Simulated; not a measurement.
# Br2F6Tl2Sb2, a composed functional: a self-consistent calculation at fixed positions

Program: an electronic-structure code (development build), plane waves with its own PAW datasets. The cell is a known structure type with other elements put in, then strained and with its atoms displaced. It was generated, and needn't be a real material.

## Input

Lengths are in Å, energies in eV and positions fractional. Keys for the starting density, mixing and convergence are left out.

```yaml
crystal:
  lattice:
    - [7.594944, 0.052077, -0.001258]
    - [-1.005756, 4.211078, 0.008023]
    - [-3.008508, -2.358508, 7.55378]
  atoms:
    - { symbol: Br, position: [0.766098, 0.434143, 0.068573] }
    - { symbol: Br, position: [0.230047, 0.565922, 0.925513] }
    - { symbol: F, position: [0.430482, 0.39561, 0.312475] }
    - { symbol: F, position: [0.56703, 0.596843, 0.680023] }
    - { symbol: Tl, position: [0.685277, 0.007002, 0.3456] }
    - { symbol: Tl, position: [0.314698, 0.991546, 0.658031] }
    - { symbol: Sb, position: [0.164642, 0.314145, 0.213233] }
    - { symbol: Sb, position: [0.837866, 0.68386, 0.790204] }
    - { symbol: F, position: [0.123915, 0.306638, 0.417379] }
    - { symbol: F, position: [0.872387, 0.68346, 0.58428] }
    - { symbol: F, position: [0.231764, 0.763898, 0.299962] }
    - { symbol: F, position: [0.766824, 0.248827, 0.703334] }
kpoints:
  mp_grid: { grid: [3, 5, 3], shift: [0.0, 0.5, 0.0] }
magnetization:
  spin_polarized: false
scf:
  occupations: { method: fermi_dirac }
  lower_state_search: "off"
hamiltonian:
  pseudopotentials: { kind: paw }
  xc: { exchange: r2scan, correlation: pbesol }
basis:
  ecutwfc: 500
```

## Result

- Free energy: -46433.5237 eV per cell, -3869.4603 eV per atom (its zero depends on the PAW datasets)
- Energy extrapolated to zero smearing: -46433.5237 eV per cell
- Valence electrons: 112
- k-points at the start of the run: 23
- Spin: not polarised

Electrons near each atom are the smooth valence density's integral over a sphere (radii in Å: Br 1.40, F 0.96, Tl 1.40, Sb 1.40). The spheres may overlap, only waves up to 11 Å⁻¹ are summed, and the values aren't ionic charges.

| Atom | Electrons |
|---|---|
| Br 1 | 6.14 |
| Br 2 | 6.14 |
| F 3 | 6.86 |
| F 4 | 6.84 |
| Tl 5 | 11.11 |
| Tl 6 | 11.12 |
| Sb 7 | 13.99 |
| Sb 8 | 14.12 |
| F 9 | 6.82 |
| F 10 | 6.83 |
| F 11 | 6.86 |
| F 12 | 6.90 |

Long-wave Fourier components of the smooth valence density, as its integral over the cell times exp(-iG·r), in electrons:

| h k l | d, Å | Re | Im |
|---|---|---|---|
| 0 0 1 | 7.558 | -16.3 | 0.28 |
| 1 0 0 | 6.724 | 4.76 | -0.06 |
| 1 0 -1 | 6.566 | 27.5 | -0.06 |
| 1 0 1 | 4.223 | -16.7 | 0.22 |
| 1 0 -2 | 4.107 | 2.90 | 0.11 |
| 0 1 -1 | 4.091 | 10.8 | 0.95 |
| 1 -1 0 | 4.078 | 5.01 | -1.02 |
| 0 1 0 | 4.032 | -12.5 | -0.35 |
| 0 0 2 | 3.779 | -31.2 | 0.47 |
| 2 0 -1 | 3.698 | 24.6 | 0.46 |
| 1 -1 1 | 3.657 | 24.9 | -0.92 |
| 1 -1 -1 | 3.525 | -27.9 | 0.50 |
| 2 0 0 | 3.362 | -29.8 | -0.01 |
| 1 1 -1 | 3.353 | -10.2 | 0.37 |

This state isn't known to be the ground state.
